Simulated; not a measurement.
# TeCd, HSE06 with spin-orbit coupling: a self-consistent calculation at fixed positions

Program: an electronic-structure code (development build), plane waves with its own PAW datasets. The cell is a known structure type with other elements put in, at an estimated volume. It was generated, and needn't be a real material.

## Input

Lengths are in Å, energies in eV and positions fractional. Keys for the starting density, mixing and convergence are left out.

```yaml
crystal:
  lattice:
    - [0.0, 3.191127, 3.191127]
    - [3.191127, 0.0, 3.191127]
    - [3.191127, 3.191127, 0.0]
  atoms:
    - { symbol: Te, position: [0.5, 0.5, 0.5] }
    - { symbol: Cd, position: [0.0, 0.0, 0.0] }
kpoints:
  mp_grid: { grid: [3, 3, 3], shift: [0, 0, 0] }
magnetization:
  noncollinear: true
  spin_orbit: true
scf:
  occupations: { method: fermi_dirac, width: 0.0183 }
hamiltonian:
  pseudopotentials: { kind: paw_fr }
  xc: hse06
basis:
  ecutwfc: 420
```

## Result

The hybrid ran on the mesh above. Its free energy and density were then corrected to a 5×5×5 mesh, by adding the change that a PBE run showed between the two meshes.

- Free energy: -15240.0724 eV per cell, -7620.0362 eV per atom (its zero depends on the PAW datasets)
- Valence electrons: 36
- k-points at the start of the run: 4
- Spin: spinor wavefunctions, with every site's spin moment under 0.01 μB

Electrons near each atom are the smooth valence density's integral over a sphere (radii in Å: Te 1.40, Cd 1.40). The spheres may overlap, only waves up to 11 Å⁻¹ are summed, and the values aren't ionic charges.

| Atom | Electrons |
|---|---|
| Te 1 | 14.10 |
| Cd 2 | 18.39 |

Long-wave Fourier components of the smooth valence density, as its integral over the cell times exp(-iG·r), in electrons:

| h k l | d, Å | Re | Im |
|---|---|---|---|
| 0 0 1 | 3.685 | 4.00 | 0.00 |
| 0 1 0 | 3.685 | 4.00 | 0.00 |
| 1 0 0 | 3.685 | 4.00 | 0.00 |
| 1 1 1 | 3.685 | 4.00 | 0.00 |
| 0 1 1 | 3.191 | 23.8 | 0.00 |
| 1 0 1 | 3.191 | 23.8 | 0.00 |
| 1 1 0 | 3.191 | 23.8 | 0.00 |
| 0 1 -1 | 2.256 | 17.6 | 0.00 |
| 1 0 -1 | 2.256 | 17.6 | 0.00 |
| 1 1 2 | 2.256 | 17.6 | 0.00 |
| 1 2 1 | 2.256 | 17.6 | 0.00 |
| 1 -1 0 | 2.256 | 17.6 | 0.00 |
| 2 1 1 | 2.256 | 17.6 | 0.00 |
| 0 1 2 | 1.924 | 3.27 | 0.00 |

This state isn't known to be the ground state.
